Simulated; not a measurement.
# Hg6Zn10, r2SCAN: a self-consistent calculation at fixed positions

Program: an electronic-structure code (development build), plane waves with its own PAW datasets. The cell is a slab in vacuum. It was generated, and needn't be a real material.

## Input

Lengths are in Å, energies in eV and positions fractional. Keys for the starting density, mixing and convergence are left out.

```yaml
crystal:
  lattice:
    - [6.136513, 0.0, 0.0]
    - [-0.134461, -8.199362, 0.0]
    - [0.0, 0.0, 20.045799]
  atoms:
    - { symbol: Hg, position: [0.218675, 0.748824, 0.263089] }
    - { symbol: Hg, position: [0.739331, 0.374678, 0.267715] }
    - { symbol: Hg, position: [0.235068, 0.685633, 0.045386] }
    - { symbol: Hg, position: [0.735352, 0.873153, 0.18406] }
    - { symbol: Hg, position: [0.266279, 0.256749, 0.179508] }
    - { symbol: Hg, position: [0.752127, 0.4685, 0.038787] }
    - { symbol: Zn, position: [0.255632, 0.95247, 0.135131] }
    - { symbol: Zn, position: [0.76463, 0.187821, 0.12831] }
    - { symbol: Zn, position: [0.248277, 0.303883, 0.047546] }
    - { symbol: Zn, position: [0.736232, 0.685373, 0.311234] }
    - { symbol: Zn, position: [0.264851, 0.442597, 0.318625] }
    - { symbol: Zn, position: [0.735838, 0.806638, 0.04066] }
    - { symbol: Zn, position: [0.998594, 0.5533, 0.166926] }
    - { symbol: Zn, position: [0.502859, 0.062896, 0.282109] }
    - { symbol: Zn, position: [0.997848, 0.067974, 0.284361] }
    - { symbol: Zn, position: [0.474311, 0.569073, 0.165567] }
kpoints:
  mp_grid: { grid: [3, 3, 1], shift: [0.5, 0.0, 0.0] }
magnetization:
  spin_polarized: false
scf:
  occupations: { method: fermi_dirac, width: 0.012 }
  lower_state_search: "off"
hamiltonian:
  pseudopotentials: { kind: paw }
  xc: r2scan
basis:
  ecutwfc: 500
```

## Result

- Free energy: -116215.1690 eV per cell, -7263.4481 eV per atom (its zero depends on the PAW datasets)
- Energy extrapolated to zero smearing: -116215.1671 eV per cell
- Valence electrons: 240
- k-points at the start of the run: 5
- Spin: not polarised

Electrons near each atom are the smooth valence density's integral over a sphere (radii in Å: Hg 1.40, Zn 1.40). The spheres may overlap, only waves up to 11 Å⁻¹ are summed, and the values aren't ionic charges.

| Atom | Electrons |
|---|---|
| Hg 1 | 18.58 |
| Hg 2 | 18.58 |
| Hg 3 | 18.54 |
| Hg 4 | 18.58 |
| Hg 5 | 18.65 |
| Hg 6 | 18.52 |
| Zn 7 | 10.98 |
| Zn 8 | 10.92 |
| Zn 9 | 10.88 |
| Zn 10 | 10.92 |
| Zn 11 | 10.89 |
| Zn 12 | 10.89 |
| Zn 13 | 10.98 |
| Zn 14 | 10.91 |
| Zn 15 | 10.90 |
| Zn 16 | 10.97 |

Long-wave Fourier components of the smooth valence density, as its integral over the cell times exp(-iG·r), in electrons:

| h k l | d, Å | Re | Im |
|---|---|---|---|
| 0 0 1 | 20.046 | 87.2 | -175 |
| 0 0 2 | 10.023 | -60.1 | -69.7 |
| 0 1 0 | 8.199 | -26.6 | 12.2 |
| 0 1 1 | 7.589 | -12.9 | 17.8 |
| 0 1 -1 | 7.589 | -20.3 | 0.22 |
| 0 0 3 | 6.682 | 9.91 | 14.4 |
| 0 1 2 | 6.346 | -15.0 | 8.87 |
| 0 1 -2 | 6.346 | -18.2 | 6.59 |
| 1 0 0 | 6.136 | -1.32 | -0.97 |
| 1 0 1 | 5.867 | -1.41 | 0.99 |
| 1 0 -1 | 5.867 | 2.32 | -2.49 |
| 1 0 2 | 5.233 | -2.42 | 1.51 |
| 1 0 -2 | 5.233 | 6.38 | 0.55 |
| 0 1 3 | 5.180 | -21.5 | 22.5 |

This state isn't known to be the ground state.
